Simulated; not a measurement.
# H2Hf, PBE: a self-consistent calculation at fixed positions

Program: an electronic-structure code (development build), plane waves with its own PAW datasets. The cell is disordered. It was generated, and needn't be a real material.

## Input

Lengths are in Å, energies in eV and positions fractional. Keys for the starting density, mixing and convergence are left out.

```yaml
crystal:
  lattice:
    - [2.837133, -0.164392, 0.239344]
    - [-0.029894, 2.994599, -0.161015]
    - [0.228342, 0.198325, 3.428466]
  atoms:
    - { symbol: H, position: [0.265928, 0.812174, 0.148406] }
    - { symbol: H, position: [0.175134, 0.67083, 0.661593] }
    - { symbol: Hf, position: [0.732755, 0.150821, 0.481721] }
kpoints:
  mp_grid: { grid: [6, 6, 5], shift: [0.5, 0.5, 0.0] }
magnetization:
  spin_polarized: false
scf:
  occupations: { method: fermi_dirac }
  lower_state_search: "off"
hamiltonian:
  pseudopotentials: { kind: paw }
  xc: pbe
basis:
  ecutwfc: 420
```

## Result

- Free energy: -15752.4565 eV per cell, -5250.8188 eV per atom (its zero depends on the PAW datasets)
- Energy extrapolated to zero smearing: -15752.4342 eV per cell
- Valence electrons: 28
- k-points at the start of the run: 90
- Spin: not polarised

Electrons near each atom are the smooth valence density's integral over a sphere (radii in Å: H 0.66, Hf 1.40). The spheres may overlap, only waves up to 11 Å⁻¹ are summed, and the values aren't ionic charges.

| Atom | Electrons |
|---|---|
| H 1 | 0.63 |
| H 2 | 0.68 |
| Hf 3 | 24.16 |

Long-wave Fourier components of the smooth valence density, as its integral over the cell times exp(-iG·r), in electrons:

| h k l | d, Å | Re | Im |
|---|---|---|---|
| 0 0 1 | 3.404 | -18.7 | -2.14 |
| 0 1 0 | 2.991 | 10.1 | -12.8 |
| 1 0 0 | 2.814 | -1.57 | 15.3 |
| 1 0 1 | 2.345 | 2.95 | -13.7 |
| 0 1 1 | 2.263 | -9.11 | 9.87 |
| 0 1 -1 | 2.231 | -6.41 | 12.4 |
| 1 -1 0 | 2.129 | -12.2 | 6.19 |
| 1 0 -1 | 2.027 | -0.20 | -12.6 |
| 1 1 0 | 1.978 | 9.46 | 8.08 |
| 1 -1 1 | 1.893 | 10.3 | -4.51 |
| 1 1 1 | 1.801 | -7.37 | -8.23 |
| 1 -1 -1 | 1.728 | 8.21 | -5.89 |
| 0 0 2 | 1.702 | 9.40 | 1.61 |
| 1 1 -1 | 1.633 | -7.07 | -5.42 |

This state isn't known to be the ground state.
